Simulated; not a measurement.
# N4Be4Ca2, a composed functional: a self-consistent calculation at fixed positions

Program: an electronic-structure code (development build), plane waves with its own PAW datasets. The cell is strained, with displaced atoms. It was generated, and needn't be a real material.

## Input

Lengths are in Å, energies in eV and positions fractional. Keys for the starting density, mixing and convergence are left out.

```yaml
crystal:
  lattice:
    - [-2.788361, 2.786303, 3.450143]
    - [2.787684, -2.787212, 3.450331]
    - [2.791825, 2.790676, -3.450878]
  atoms:
    - { symbol: "N", position: [0.335521, 0.842196, 0.160324] }
    - { symbol: "N", position: [0.815437, 0.673549, 0.517303] }
    - { symbol: "N", position: [0.706189, 0.191256, 0.863055] }
    - { symbol: "N", position: [0.165222, 0.327997, 0.500054] }
    - { symbol: Be, position: [0.891198, 0.389124, 0.276578] }
    - { symbol: Be, position: [0.368116, 0.101115, 0.502171] }
    - { symbol: Be, position: [0.139032, 0.634732, 0.767421] }
    - { symbol: Be, position: [0.648545, 0.853293, 0.518044] }
    - { symbol: Ca, position: [0.25122, 0.218002, 0.995169] }
    - { symbol: Ca, position: [0.75208, 0.759263, 0.008156] }
kpoints:
  mp_grid: { grid: [4, 4, 5], shift: [0.0, 0.0, 0.5] }
magnetization:
  spin_polarized: false
scf:
  occupations: { method: gaussian, width: 0.0385 }
  lower_state_search: "off"
hamiltonian:
  pseudopotentials: { kind: paw }
  xc: { exchange: { pbe: 0.64, slater: 0.36 }, correlation: vwn5 }
basis:
  ecutwfc: 420
```

## Result

- Free energy: -5551.1764 eV per cell, -555.1176 eV per atom (its zero depends on the PAW datasets)
- Energy extrapolated to zero smearing: -5551.1764 eV per cell
- Valence electrons: 48
- k-points at the start of the run: 42
- Spin: not polarised

Electrons near each atom are the smooth valence density's integral over a sphere (radii in Å: N 1.02, Be 1.31, Ca 1.40). The spheres may overlap, only waves up to 11 Å⁻¹ are summed, and the values aren't ionic charges.

| Atom | Electrons |
|---|---|
| N 1 | 5.08 |
| N 2 | 5.20 |
| N 3 | 5.01 |
| N 4 | 5.07 |
| Be 5 | 3.88 |
| Be 6 | 3.50 |
| Be 7 | 3.84 |
| Be 8 | 4.15 |
| Ca 9 | 8.58 |
| Ca 10 | 8.56 |

Long-wave Fourier components of the smooth valence density, as the integral over the cell of the density times exp(-iG·r), in electrons:

| h k l | d, Å | Re | Im |
|---|---|---|---|
| 1 0 -1 | 4.339 | 0.25 | -0.78 |
| 0 1 0 | 4.338 | 1.73 | 0.03 |
| 0 1 -1 | 4.338 | 2.03 | 0.29 |
| 1 0 0 | 4.337 | 0.74 | 0.68 |
| 0 0 1 | 3.947 | 8.44 | 0.08 |
| 1 -1 0 | 3.942 | 8.33 | -0.53 |
| 1 1 -1 | 3.450 | 6.33 | -1.13 |
| 1 -1 -1 | 2.790 | 2.61 | -1.46 |
| 1 -1 1 | 2.788 | 2.44 | -0.56 |
| 1 1 -2 | 2.598 | -13.4 | -2.27 |
| 1 1 0 | 2.597 | -13.0 | -1.92 |
| 0 2 -1 | 2.596 | -13.2 | -0.46 |
| 2 0 -1 | 2.596 | -12.7 | 1.94 |
| 1 0 -2 | 2.348 | 5.96 | 0.39 |

This state isn't known to be the ground state.
